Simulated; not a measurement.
# MnSnGa2O6, RPBE: a self-consistent calculation at fixed positions

Program: an electronic-structure code (development build), plane waves with its own PAW datasets. The cell is a known structure type with other elements put in, at an estimated volume. It was generated, and needn't be a real material.

## Input

Lengths are in Å, energies in eV and positions fractional. Keys for the starting density, mixing and convergence are left out.

```yaml
crystal:
  lattice:
    - [5.113875, 0.0, 0.0]
    - [-2.556938, 4.428749, 0.0]
    - [0.0, -2.952496, 5.483965]
  atoms:
    - { symbol: Mn, position: [0.0, 0.0, 0.0] }
    - { symbol: Sn, position: [0.5, 0.0, 0.5] }
    - { symbol: Ga, position: [0.2444, 0.4888, 0.7332] }
    - { symbol: Ga, position: [0.7556, 0.5112, 0.2668] }
    - { symbol: O, position: [0.5253, 0.4751, 0.7359] }
    - { symbol: O, position: [0.2608, 0.7861, 0.7359] }
    - { symbol: O, position: [0.9498, 0.2106, 0.7359] }
    - { symbol: O, position: [0.4747, 0.5249, 0.2641] }
    - { symbol: O, position: [0.7392, 0.2139, 0.2641] }
    - { symbol: O, position: [0.0502, 0.7894, 0.2641] }
kpoints:
  mp_grid: { grid: [4, 5, 4], shift: [0.0, 0.0, 0.0] }
magnetization:
  spin_polarized: false
scf:
  occupations: { method: fermi_dirac }
  lower_state_search: "off"
hamiltonian:
  pseudopotentials: { kind: paw }
  xc: rpbe
basis:
  ecutwfc: 420
```

## Result

- Free energy: -20910.3538 eV per cell, -2091.0354 eV per atom (its zero depends on the PAW datasets)
- Energy extrapolated to zero smearing: -20910.2178 eV per cell
- Valence electrons: 91
- k-points at the start of the run: 42
- Spin: not polarised

Electrons near each atom are the smooth valence density's integral over a sphere (radii in Å: Mn 1.40, Sn 1.40, Ga 1.40, O 0.95). The spheres may overlap, only waves up to 11 Å⁻¹ are summed, and the values aren't ionic charges.

| Atom | Electrons |
|---|---|
| Mn 1 | 13.73 |
| Sn 2 | 12.18 |
| Ga 3 | 17.39 |
| Ga 4 | 17.39 |
| O 5 | 6.00 |
| O 6 | 6.00 |
| O 7 | 6.00 |
| O 8 | 6.00 |
| O 9 | 6.00 |
| O 10 | 6.00 |

Long-wave Fourier components of the smooth valence density, as its integral over the cell times exp(-iG·r), in electrons:

| h k l | d, Å | Re | Im |
|---|---|---|---|
| 0 0 1 | 5.484 | -3.58 | 0.00 |
| 0 1 -1 | 4.277 | 1.64 | 0.00 |
| 1 0 0 | 4.277 | 1.64 | 0.00 |
| 1 -1 0 | 4.277 | 1.64 | 0.00 |
| 0 1 0 | 3.900 | -4.09 | 0.00 |
| 1 0 -1 | 3.900 | -4.09 | 0.00 |
| 1 -1 1 | 3.900 | -4.09 | 0.00 |
| 0 1 -2 | 3.014 | 41.1 | 0.00 |
| 1 0 1 | 3.014 | 41.1 | 0.00 |
| 1 -1 -1 | 3.014 | 41.1 | 0.00 |
| 0 0 2 | 2.742 | -24.9 | 0.00 |
| 0 1 1 | 2.641 | 6.96 | 0.00 |
| 1 0 -2 | 2.641 | 6.96 | 0.00 |
| 1 -1 2 | 2.641 | 6.96 | 0.00 |

This state isn't known to be the ground state.
